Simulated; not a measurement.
# Se2In2SnPt2Y, r2SCAN: a self-consistent calculation at fixed positions

Program: an electronic-structure code (development build), plane waves with its own PAW datasets. The cell is a stack of two films. It was generated, and needn't be a real material.

## Input

Lengths are in Å, energies in eV and positions fractional. Keys for the starting density, mixing and convergence are left out.

```yaml
crystal:
  lattice:
    - [4.445951, -0.006033, 0.015723]
    - [2.2282, -3.868362, 0.019817]
    - [0.043588, -0.038271, 12.339431]
  atoms:
    - { symbol: Se, position: [0.70854, 0.190623, 0.096972] }
    - { symbol: In, position: [0.046998, 0.479933, 0.18995] }
    - { symbol: Se, position: [0.726221, 0.146377, 0.465528] }
    - { symbol: In, position: [0.090498, 0.493334, 0.377294] }
    - { symbol: Sn, position: [0.2097, 0.800217, 0.629738] }
    - { symbol: Pt, position: [0.267159, 0.822993, 0.917825] }
    - { symbol: Pt, position: [0.576005, 0.164435, 0.725626] }
    - { symbol: "Y", position: [0.880319, 0.453374, 0.814106] }
kpoints:
  mp_grid: { grid: [5, 5, 2], shift: [0.0, 0.0, 0.5] }
magnetization:
  spin_polarized: false
scf:
  occupations: { method: gaussian, width: 0.1089 }
  lower_state_search: "off"
hamiltonian:
  pseudopotentials: { kind: paw }
  xc: r2scan
basis:
  ecutwfc: 500
```

## Result

- Free energy: -57153.2163 eV per cell, -7144.1520 eV per atom (its zero depends on the PAW datasets)
- Energy extrapolated to zero smearing: -57153.2100 eV per cell
- Valence electrons: 119
- k-points at the start of the run: 25
- Spin: not polarised

Electrons near each atom are the smooth valence density's integral over a sphere (radii in Å: Se 1.40, In 1.40, Sn 1.40, Pt 1.40, Y 1.40). The spheres may overlap, only waves up to 11 Å⁻¹ are summed, and the values aren't ionic charges.

| Atom | Electrons |
|---|---|
| Se 1 | 14.90 |
| In 2 | 11.56 |
| Se 3 | 15.01 |
| In 4 | 11.59 |
| Sn 5 | 12.19 |
| Pt 6 | 16.92 |
| Pt 7 | 17.15 |
| Y 8 | 9.05 |

Long-wave Fourier components of the smooth valence density, as its integral over the cell times exp(-iG·r), in electrons:

| h k l | d, Å | Re | Im |
|---|---|---|---|
| 0 0 1 | 12.339 | 0.63 | 12.7 |
| 0 0 2 | 6.170 | -3.61 | -0.63 |
| 0 0 3 | 4.113 | -8.13 | -17.5 |
| 0 1 0 | 3.865 | 3.43 | -15.3 |
| 1 1 0 | 3.858 | 18.9 | 22.2 |
| 1 0 0 | 3.849 | 5.27 | 5.06 |
| 0 1 1 | 3.695 | -10.6 | 20.8 |
| 1 1 1 | 3.692 | 10.7 | -0.50 |
| 0 1 -1 | 3.682 | 8.62 | -11.1 |
| 1 0 1 | 3.678 | 4.54 | -20.5 |
| 1 1 -1 | 3.673 | -3.03 | -29.4 |
| 1 0 -1 | 3.672 | -9.18 | 13.1 |
| 1 1 2 | 3.285 | 35.1 | -11.0 |
| 0 1 2 | 3.285 | 4.83 | -3.06 |

This state isn't known to be the ground state.
